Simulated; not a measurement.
# Ga2Ge2Li2, LDA with spin-orbit coupling: a self-consistent calculation at fixed positions

Program: an electronic-structure code (development build), plane waves with its own PAW datasets. The cell matches entry 1534280 of the Crystallography Open Database, at 1.029 times its volume per atom.

## Input

Lengths are in Å, energies in eV and positions fractional. Keys for the starting density, mixing and convergence are left out.

```yaml
crystal:
  lattice:
    - [4.215545, 0.0, 0.0]
    - [-2.107773, 3.650773, 0.0]
    - [0.0, 0.0, 6.848873]
  atoms:
    - { symbol: Ga, position: [0.3333, 0.6667, 0.059] }
    - { symbol: Ga, position: [0.6666, 0.3333, 0.559] }
    - { symbol: Ge, position: [0.3333, 0.6667, 0.444] }
    - { symbol: Ge, position: [0.6666, 0.3333, 0.944] }
    - { symbol: Li, position: [0.0, 0.0, 0.247] }
    - { symbol: Li, position: [0.0, 0.0, 0.747] }
kpoints:
  mp_grid: { grid: [5, 5, 3], shift: [0.0, 0.0, 0.5] }
magnetization:
  noncollinear: true
  spin_orbit: true
scf:
  occupations: { method: fermi_dirac }
hamiltonian:
  pseudopotentials: { kind: paw_fr }
  xc: lda
basis:
  ecutwfc: 420
```

## Result

- Free energy: -16250.7542 eV per cell, -2708.4590 eV per atom (its zero depends on the PAW datasets)
- Energy extrapolated to zero smearing: -16250.7423 eV per cell
- Valence electrons: 60
- k-points at the start of the run: 24
- Spin: spinor wavefunctions, with every site's spin moment under 0.01 μB

Electrons near each atom are the smooth valence density's integral over a sphere (radii in Å: Ga 1.40, Ge 1.40, Li 1.40). The spheres may overlap, only waves up to 11 Å⁻¹ are summed, and the values aren't ionic charges.

| Atom | Electrons |
|---|---|
| Ga 1 | 12.22 |
| Ga 2 | 12.22 |
| Ge 3 | 13.11 |
| Ge 4 | 13.11 |
| Li 5 | 2.67 |
| Li 6 | 2.67 |

Long-wave Fourier components of the smooth valence density, as its integral over the cell times exp(-iG·r), in electrons:

| h k l | d, Å | Re | Im |
|---|---|---|---|
| 0 1 0 | 3.651 | -16.7 | 0.00 |
| 1 0 0 | 3.651 | -16.7 | -0.01 |
| 1 -1 0 | 3.651 | -16.7 | -0.01 |
| 0 0 2 | 3.424 | 26.3 | 0.19 |
| 0 1 1 | 3.222 | 12.0 | -1.18 |
| 0 1 -1 | 3.222 | -12.0 | -1.18 |
| 1 0 1 | 3.222 | -12.0 | 1.17 |
| 1 0 -1 | 3.222 | 12.0 | 1.18 |
| 1 -1 1 | 3.222 | 12.0 | -1.17 |
| 1 -1 -1 | 3.222 | -12.0 | -1.18 |
| 0 1 2 | 2.498 | -15.8 | -0.20 |
| 0 1 -2 | 2.498 | -15.8 | 0.20 |
| 1 0 2 | 2.498 | -15.8 | -0.21 |
| 1 0 -2 | 2.498 | -15.8 | 0.20 |

This state isn't known to be the ground state.
